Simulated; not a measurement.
# Pb3Tb, PBE: a self-consistent calculation at fixed positions

Program: an electronic-structure code (development build), plane waves with its own PAW datasets. The cell is a known structure type with other elements put in, then strained and with its atoms displaced. It was generated, and needn't be a real material.

## Input

Lengths are in Å, energies in eV and positions fractional. Keys for the starting density, mixing and convergence are left out.

```yaml
crystal:
  lattice:
    - [4.806549, -0.060411, -0.089392]
    - [-0.060411, 4.916371, 0.074776]
    - [-0.089392, 0.074776, 4.928067]
  atoms:
    - { symbol: Pb, position: [0.114545, 0.466845, 0.51486] }
    - { symbol: Pb, position: [0.494353, 0.012648, 0.532465] }
    - { symbol: Pb, position: [0.518521, 0.525286, 0.975344] }
    - { symbol: Tb, position: [0.998275, 0.950517, 0.967469] }
kpoints:
  mp_grid: { grid: [4, 4, 4], shift: [0.5, 0.5, 0.5] }
magnetization:
  spin_polarized: false
scf:
  occupations: { method: fermi_dirac }
  lower_state_search: "off"
hamiltonian:
  pseudopotentials: { kind: paw }
  xc: pbe
basis:
  ecutwfc: 420
```

## Result

- Free energy: -45658.7042 eV per cell, -11414.6761 eV per atom (its zero depends on the PAW datasets)
- Energy extrapolated to zero smearing: -45658.2757 eV per cell
- Valence electrons: 61
- k-points at the start of the run: 32
- Spin: not polarised

Electrons near each atom are the smooth valence density's integral over a sphere (radii in Å: Pb 1.40, Tb 1.40). The spheres may overlap, only waves up to 11 Å⁻¹ are summed, and the values aren't ionic charges.

| Atom | Electrons |
|---|---|
| Pb 1 | 12.12 |
| Pb 2 | 12.12 |
| Pb 3 | 12.11 |
| Tb 4 | 16.87 |

Long-wave Fourier components of the smooth valence density, as its integral over the cell times exp(-iG·r), in electrons:

| h k l | d, Å | Re | Im |
|---|---|---|---|
| 0 0 1 | 4.924 | 4.33 | 7.98 |
| 0 1 0 | 4.914 | 4.11 | 3.32 |
| 1 0 0 | 4.803 | 1.93 | -5.96 |
| 0 1 1 | 3.531 | 2.84 | 9.95 |
| 1 0 -1 | 3.502 | 5.71 | 6.90 |
| 1 -1 0 | 3.477 | 7.13 | 2.43 |
| 0 1 -1 | 3.428 | 4.25 | 5.43 |
| 1 1 0 | 3.394 | 4.30 | 6.22 |
| 1 0 1 | 3.378 | 6.40 | 7.09 |
| 1 -1 -1 | 2.905 | 28.8 | -9.43 |
| 1 1 -1 | 2.801 | 30.4 | -3.30 |
| 1 1 1 | 2.788 | 28.7 | -0.89 |
| 1 -1 1 | 2.779 | 28.0 | -6.15 |
| 0 0 2 | 2.462 | 25.8 | 2.35 |

This state isn't known to be the ground state.
